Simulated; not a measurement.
# PbPr3, PBE +U: a self-consistent calculation at fixed positions

Program: an electronic-structure code (development build), plane waves with its own PAW datasets. The cell matches entry 1522502 of the Crystallography Open Database, at 1.046 times its volume per atom.

## Input

Lengths are in Å, energies in eV and positions fractional. Keys for the starting density, mixing and convergence are left out.

```yaml
crystal:
  lattice:
    - [5.02232394, 0.0, 0.0]
    - [0.0, 5.02232394, 0.0]
    - [0.0, 0.0, 5.02232394]
  atoms:
    - { symbol: Pb, position: [0.0, 0.0, 0.0] }
    - { symbol: Pr, position: [0.0, 0.5, 0.5], spin: 1.4 }
    - { symbol: Pr, position: [0.5, 0.0, 0.5], spin: 1.4 }
    - { symbol: Pr, position: [0.5, 0.5, 0.0], spin: 1.4 }
  symmetry: { detect: false, time_reversal: true }
kpoints:
  mp_grid: { grid: [4, 4, 4], shift: [0.5, 0.5, 0.5] }
magnetization:
  spin_polarized: true
scf:
  occupations: { method: gaussian, width: 0.2702 }
hamiltonian:
  pseudopotentials: { kind: paw }
  xc: pbe
  hubbard:
    projectors: all-electron-ortho-atomic
    sites: [{ species: Pr, l: f, u_eff: 6.75 }]
basis:
  ecutwfc: 420
```

## Result

- Free energy: -32709.5199 eV per cell, -8177.3800 eV per atom (its zero depends on the PAW datasets)
- Energy extrapolated to zero smearing: -32709.4518 eV per cell
- Valence electrons: 53
- k-points at the start of the run: 32
- Spin: collinear
- Total spin moment of the cell: about 7.1 μB

Electrons near each atom are the smooth valence density's integral over a sphere (radii in Å: Pb 1.40, Pr 1.40). The spheres may overlap, only waves up to 11 Å⁻¹ are summed, and the values aren't ionic charges. The spin moments are the program's own, from other spheres that don't overlap.

| Atom | Electrons | Spin moment, μB |
|---|---|---|
| Pb 1 | 12.12 | -0.06 |
| Pr 2 | 10.45 | 2.26 |
| Pr 3 | 10.45 | 2.24 |
| Pr 4 | 10.45 | 2.23 |

Long-wave Fourier components of the smooth valence density, as its integral over the cell times exp(-iG·r), in electrons:

| h k l | d, Å | Re | Im |
|---|---|---|---|
| 0 0 1 | 5.022 | 1.69 | 0.00 |
| 0 1 0 | 5.022 | 1.68 | 0.00 |
| 1 0 0 | 5.022 | 1.68 | 0.00 |
| 0 1 1 | 3.551 | 2.03 | 0.00 |
| 0 1 -1 | 3.551 | 2.03 | 0.00 |
| 1 0 1 | 3.551 | 2.02 | 0.00 |
| 1 0 -1 | 3.551 | 2.03 | 0.00 |
| 1 1 0 | 3.551 | 2.01 | 0.00 |
| 1 -1 0 | 3.551 | 2.02 | 0.00 |
| 1 1 1 | 2.900 | 23.0 | 0.00 |
| 1 1 -1 | 2.900 | 23.0 | 0.00 |
| 1 -1 1 | 2.900 | 23.0 | 0.00 |
| 1 -1 -1 | 2.900 | 23.0 | 0.00 |
| 0 0 2 | 2.511 | 18.4 | 0.00 |

This state isn't known to be the ground state. An open f shell has many self-consistent states, and a run often ends in a higher one.
